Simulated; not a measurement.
# Er2Sr2Cu2S5Se, RPBE +U: a self-consistent calculation at fixed positions

Program: an electronic-structure code (development build), plane waves with its own PAW datasets. The cell is a crystal's, with a point defect. It was generated, and needn't be a real material.

## Input

Lengths are in Å, energies in eV and positions fractional. Keys for the starting density, mixing and convergence are left out.

```yaml
crystal:
  lattice:
    - [4.10649, -0.023814, -0.008411]
    - [2.092553, -6.730315, -0.022013]
    - [0.021629, -0.027742, -10.434174]
  atoms:
    - { symbol: Er, position: [0.030173, 0.013476, 0.996343] }
    - { symbol: Er, position: [0.998345, 0.991897, 0.50323] }
    - { symbol: Sr, position: [0.738386, 0.506676, 0.75096] }
    - { symbol: Sr, position: [0.257623, 0.491228, 0.24735] }
    - { symbol: Cu, position: [0.483741, 0.051883, 0.761401] }
    - { symbol: Cu, position: [0.516142, 0.955839, 0.25032] }
    - { symbol: S, position: [0.373186, 0.281683, 0.934712] }
    - { symbol: S, position: [0.61902, 0.74333, 0.4444] }
    - { symbol: S, position: [0.662074, 0.711806, 0.067892] }
    - { symbol: Se, position: [0.360542, 0.263246, 0.569224] }
    - { symbol: S, position: [0.101536, 0.845571, 0.738362] }
    - { symbol: S, position: [0.935717, 0.142861, 0.254378] }
kpoints:
  mp_grid: { grid: [5, 3, 2], shift: [0.5, 0.0, 0.0] }
magnetization:
  spin_polarized: false
scf:
  occupations: { method: gaussian, width: 0.0169 }
hamiltonian:
  pseudopotentials: { kind: paw }
  xc: rpbe
  hubbard:
    projectors: all-electron-ortho-atomic
    sites: [{ species: Er, l: f, u_eff: 4.84 }]
basis:
  ecutwfc: 420
```

## Result

- Free energy: -54574.7890 eV per cell, -4547.8991 eV per atom (its zero depends on the PAW datasets)
- Energy extrapolated to zero smearing: -54574.7878 eV per cell
- Valence electrons: 148
- k-points at the start of the run: 16
- Spin: not polarised

Electrons near each atom are the smooth valence density's integral over a sphere (radii in Å: Er 1.40, Sr 1.40, Cu 1.40, S 1.32, Se 1.40). The spheres may overlap, only waves up to 11 Å⁻¹ are summed, and the values aren't ionic charges.

| Atom | Electrons |
|---|---|
| Er 1 | 19.94 |
| Er 2 | 20.03 |
| Sr 3 | 7.98 |
| Sr 4 | 7.96 |
| Cu 5 | 18.49 |
| Cu 6 | 18.43 |
| S 7 | 5.35 |
| S 8 | 5.34 |
| S 9 | 5.28 |
| Se 10 | 15.12 |
| S 11 | 5.41 |
| S 12 | 5.40 |

Eigenvalues of the Hubbard occupation matrices (for one spin):

- Er 1 4f: 0.01 0.86 0.99 1.00 1.00 1.00 1.00
- Er 2 4f: 0.01 0.82 0.99 1.00 1.00 1.00 1.00

Long-wave Fourier components of the smooth valence density, as its integral over the cell times exp(-iG·r), in electrons:

| h k l | d, Å | Re | Im |
|---|---|---|---|
| 0 0 1 | 10.434 | -8.07 | 5.36 |
| 0 1 0 | 6.718 | 59.7 | -10.9 |
| 0 1 1 | 5.662 | 13.3 | 4.96 |
| 0 1 -1 | 5.635 | -13.4 | 5.18 |
| 0 0 2 | 5.217 | -1.70 | -5.76 |
| 0 1 2 | 4.131 | 3.94 | -2.13 |
| 0 1 -2 | 4.110 | 14.2 | -8.45 |
| 1 1 0 | 3.940 | -7.77 | 3.04 |
| 1 0 0 | 3.914 | -8.43 | -10.4 |
| 1 1 1 | 3.692 | -0.56 | -11.3 |
| 1 1 -1 | 3.679 | 8.57 | -8.69 |
| 1 0 1 | 3.668 | 6.55 | 0.93 |
| 1 0 -1 | 3.662 | 1.26 | 5.85 |
| 0 0 3 | 3.478 | -5.35 | 11.0 |

This state isn't known to be the ground state.
